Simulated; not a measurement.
# F12Sb2Ba, a composed functional: a self-consistent calculation at fixed positions

Program: an electronic-structure code (development build), plane waves with its own PAW datasets. The cell is strained, with displaced atoms. It was generated, and needn't be a real material.

## Input

Lengths are in Å, energies in eV and positions fractional. Keys for the starting density, mixing and convergence are left out.

```yaml
crystal:
  lattice:
    - [4.938059, -0.005235, 0.03887]
    - [-2.293468, 4.742716, -0.077142]
    - [-1.485822, -3.453259, 8.088342]
  atoms:
    - { symbol: F, position: [0.298604, 0.859978, 0.494381] }
    - { symbol: Sb, position: [0.890856, 0.586874, 0.376289] }
    - { symbol: Sb, position: [0.565755, 0.261496, 0.912219] }
    - { symbol: F, position: [0.203572, 0.063285, 0.79063] }
    - { symbol: F, position: [0.841302, 0.84709, 0.531074] }
    - { symbol: F, position: [0.449536, 0.513742, 0.002291] }
    - { symbol: F, position: [0.649555, 0.52805, 0.779719] }
    - { symbol: F, position: [0.682788, 0.018433, 0.752401] }
    - { symbol: F, position: [0.974578, 0.360224, 0.254406] }
    - { symbol: F, position: [0.503063, 0.345837, 0.274523] }
    - { symbol: F, position: [0.51992, 0.086112, 0.017019] }
    - { symbol: F, position: [0.967331, 0.848573, 0.276133] }
    - { symbol: F, position: [0.962391, 0.453534, 0.02529] }
    - { symbol: Ba, position: [0.005951, 0.009873, 0.987128] }
    - { symbol: F, position: [0.820876, 0.384113, 0.515363] }
kpoints:
  mp_grid: { grid: [4, 4, 3], shift: [0.0, 0.0, 0.5] }
magnetization:
  spin_polarized: false
scf:
  occupations: { method: fermi_dirac, width: 0.0346 }
  lower_state_search: "off"
hamiltonian:
  pseudopotentials: { kind: paw }
  xc: { exchange: { b88: 0.23, rpw86: 0.77 }, correlation: pbe }
basis:
  ecutwfc: 420
```

## Result

- Free energy: -28804.7773 eV per cell, -1920.3185 eV per atom (its zero depends on the PAW datasets)
- Energy extrapolated to zero smearing: -28804.7773 eV per cell
- Valence electrons: 124
- k-points at the start of the run: 26
- Spin: not polarised

Electrons near each atom are the smooth valence density's integral over a sphere (radii in Å: F 0.96, Sb 1.40, Ba 1.40). The spheres may overlap, only waves up to 11 Å⁻¹ are summed, and the values aren't ionic charges.

| Atom | Electrons |
|---|---|
| F 1 | 6.85 |
| Sb 2 | 17.04 |
| Sb 3 | 18.26 |
| F 4 | 7.10 |
| F 5 | 6.86 |
| F 6 | 6.94 |
| F 7 | 6.75 |
| F 8 | 6.75 |
| F 9 | 7.05 |
| F 10 | 6.97 |
| F 11 | 7.33 |
| F 12 | 6.85 |
| F 13 | 6.96 |
| Ba 14 | 7.74 |
| F 15 | 6.80 |

Long-wave Fourier components of the smooth valence density, as the integral over the cell of the density times exp(-iG·r), in electrons:

| h k l | d, Å | Re | Im |
|---|---|---|---|
| 0 0 1 | 8.056 | 10.3 | -2.02 |
| 0 1 -1 | 4.690 | -3.23 | -42.0 |
| 1 0 -1 | 4.356 | -18.0 | 13.7 |
| 0 1 0 | 4.337 | -6.41 | -11.2 |
| 1 -1 0 | 4.307 | -4.38 | -33.7 |
| 1 0 0 | 4.192 | 3.82 | 23.3 |
| 0 0 2 | 4.028 | 11.1 | 23.8 |
| 1 -1 1 | 3.898 | 1.22 | 8.02 |
| 0 1 -2 | 3.819 | -5.26 | 9.94 |
| 1 -1 -1 | 3.706 | 7.85 | -2.08 |
| 1 0 -2 | 3.551 | 2.43 | 1.12 |
| 0 1 1 | 3.303 | 5.47 | -6.51 |
| 1 0 1 | 3.299 | -19.6 | -24.1 |
| 1 -1 2 | 3.035 | 6.52 | 0.55 |

This state isn't known to be the ground state.
